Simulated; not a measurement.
# CuO2Cr, r2SCANh: a self-consistent calculation at fixed positions

Program: an electronic-structure code (development build), plane waves with its own PAW datasets. The cell is a known structure type with other elements put in, at an estimated volume. It was generated, and needn't be a real material.

## Input

Lengths are in Å, energies in eV and positions fractional. Keys for the starting density, mixing and convergence are left out.

```yaml
crystal:
  lattice:
    - [0.0, -1.45673555, 2.42196501]
    - [0.68613644, -1.2850187, -2.42196501]
    - [5.13484077, 1.2850187, 2.42196501]
  atoms:
    - { symbol: Cu, position: [0.5, 0.5, 0.5], spin: 1.0 }
    - { symbol: O, position: [0.88, 0.12, 0.36] }
    - { symbol: O, position: [0.12, 0.88, 0.64] }
    - { symbol: Cr, position: [0.0, 0.0, 0.0], spin: -3.0 }
kpoints:
  mp_grid: { grid: [7, 7, 3], shift: [0, 0, 0] }
magnetization:
  spin_polarized: true
scf:
  occupations: { method: gaussian, width: 0.1124 }
hamiltonian:
  pseudopotentials: { kind: paw }
  xc: r2scanh
basis:
  ecutwfc: 500
```

## Result

- Free energy: -11145.1173 eV per cell, -2786.2793 eV per atom (its zero depends on the PAW datasets)
- Energy extrapolated to zero smearing: -11145.1167 eV per cell
- Valence electrons: 45
- k-points at the start of the run: 44
- Spin: collinear
- Total spin moment of the cell: about -1.8 μB

Electrons near each atom are the smooth valence density's integral over a sphere (radii in Å: Cu 1.40, O 0.95, Cr 1.40). The spheres may overlap, only waves up to 11 Å⁻¹ are summed, and the values aren't ionic charges. The spin moments are the program's own, from other spheres that don't overlap.

| Atom | Electrons | Spin moment, μB |
|---|---|---|
| Cu 1 | 21.14 | 1.08 |
| O 2 | 5.92 | 0.36 |
| O 3 | 5.92 | 0.36 |
| Cr 4 | 13.42 | -2.77 |

Long-wave Fourier components of the smooth valence density, as its integral over the cell times exp(-iG·r), in electrons:

| h k l | d, Å | Re | Im |
|---|---|---|---|
| 0 0 1 | 5.588 | -12.1 | 0.00 |
| 0 0 2 | 2.794 | 21.2 | 0.00 |
| 1 0 0 | 2.422 | 0.65 | 0.00 |
| 0 1 0 | 2.422 | 0.65 | 0.00 |
| 1 -1 1 | 2.422 | 0.72 | 0.00 |
| 0 1 -1 | 2.349 | 20.9 | 0.00 |
| 1 0 1 | 2.349 | 20.9 | 0.00 |
| 1 -1 0 | 2.349 | 21.0 | 0.00 |
| 0 1 1 | 2.114 | 12.3 | 0.00 |
| 1 0 -1 | 2.114 | 12.3 | 0.00 |
| 1 -1 2 | 2.114 | 12.4 | 0.00 |
| 0 1 -2 | 1.977 | -9.52 | 0.00 |
| 1 0 2 | 1.977 | -9.52 | 0.00 |
| 1 -1 -1 | 1.977 | -9.48 | 0.00 |

This state isn't known to be the ground state. A hybrid can settle in a wrong state on a partly filled d or f shell, so these values are doubtful.
